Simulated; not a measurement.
# Ga2SiMn3Ho3, r2SCAN: a self-consistent calculation at fixed positions

Program: an electronic-structure code (development build), plane waves with its own PAW datasets. The cell is a slab in vacuum. It was generated, and needn't be a real material.

## Input

Lengths are in Å, energies in eV and positions fractional. Keys for the starting density, mixing and convergence are left out.

```yaml
crystal:
  lattice:
    - [7.129629, 0.0, 0.0]
    - [-0.021601, 4.342706, 0.0]
    - [0.0, 0.0, 15.060034]
  atoms:
    - { symbol: Ga, position: [0.854895, 0.013128, 0.398949] }
    - { symbol: Ga, position: [0.31853, 0.026928, 0.252007] }
    - { symbol: Si, position: [0.867102, 0.489517, 0.114523] }
    - { symbol: Mn, position: [0.645531, 0.012764, 0.128291] }
    - { symbol: Mn, position: [0.962951, 0.024848, 0.025202] }
    - { symbol: Mn, position: [0.96189, 0.971444, 0.209044] }
    - { symbol: Ho, position: [0.312732, 0.520696, 0.111948] }
    - { symbol: Ho, position: [0.620975, 0.481878, 0.287133] }
    - { symbol: Ho, position: [0.118593, 0.538577, 0.334407] }
kpoints:
  mp_grid: { grid: [3, 4, 1], shift: [0.0, 0.0, 0.0] }
magnetization:
  spin_polarized: false
scf:
  occupations: { method: fermi_dirac, width: 0.0497 }
  lower_state_search: standard
hamiltonian:
  pseudopotentials: { kind: paw }
  xc: r2scan
basis:
  ecutwfc: 500
```

## Result

- Free energy: -53906.0559 eV per cell, -5989.5618 eV per atom (its zero depends on the PAW datasets)
- Energy extrapolated to zero smearing: -53905.7892 eV per cell
- Valence electrons: 138
- k-points at the start of the run: 7
- Spin: not polarised

Electrons near each atom are the smooth valence density's integral over a sphere (radii in Å: Ga 1.40, Si 1.40, Mn 1.40, Ho 1.40). The spheres may overlap, only waves up to 11 Å⁻¹ are summed, and the values aren't ionic charges.

| Atom | Electrons |
|---|---|
| Ga 1 | 11.79 |
| Ga 2 | 12.15 |
| Si 3 | 3.18 |
| Mn 4 | 14.21 |
| Mn 5 | 14.05 |
| Mn 6 | 14.30 |
| Ho 7 | 18.82 |
| Ho 8 | 18.84 |
| Ho 9 | 18.92 |

Long-wave Fourier components of the smooth valence density, as its integral over the cell times exp(-iG·r), in electrons:

| h k l | d, Å | Re | Im |
|---|---|---|---|
| 0 0 1 | 15.060 | 21.5 | -101 |
| 0 0 2 | 7.530 | -31.2 | -10.5 |
| 1 0 0 | 7.130 | 16.0 | 1.36 |
| 1 0 1 | 6.444 | -4.60 | -7.76 |
| 1 0 -1 | 6.444 | -0.96 | -0.13 |
| 1 0 2 | 5.177 | 7.69 | 20.2 |
| 1 0 -2 | 5.177 | 16.9 | -9.04 |
| 0 0 3 | 5.020 | 14.9 | -8.47 |
| 0 1 0 | 4.343 | 7.34 | 0.63 |
| 0 1 1 | 4.173 | 14.2 | 0.45 |
| 0 1 -1 | 4.173 | 10.9 | -3.14 |
| 1 0 3 | 4.105 | 19.6 | -9.13 |
| 1 0 -3 | 4.105 | 13.8 | 6.44 |
| 0 0 4 | 3.765 | -9.52 | -22.1 |

This state isn't known to be the ground state.
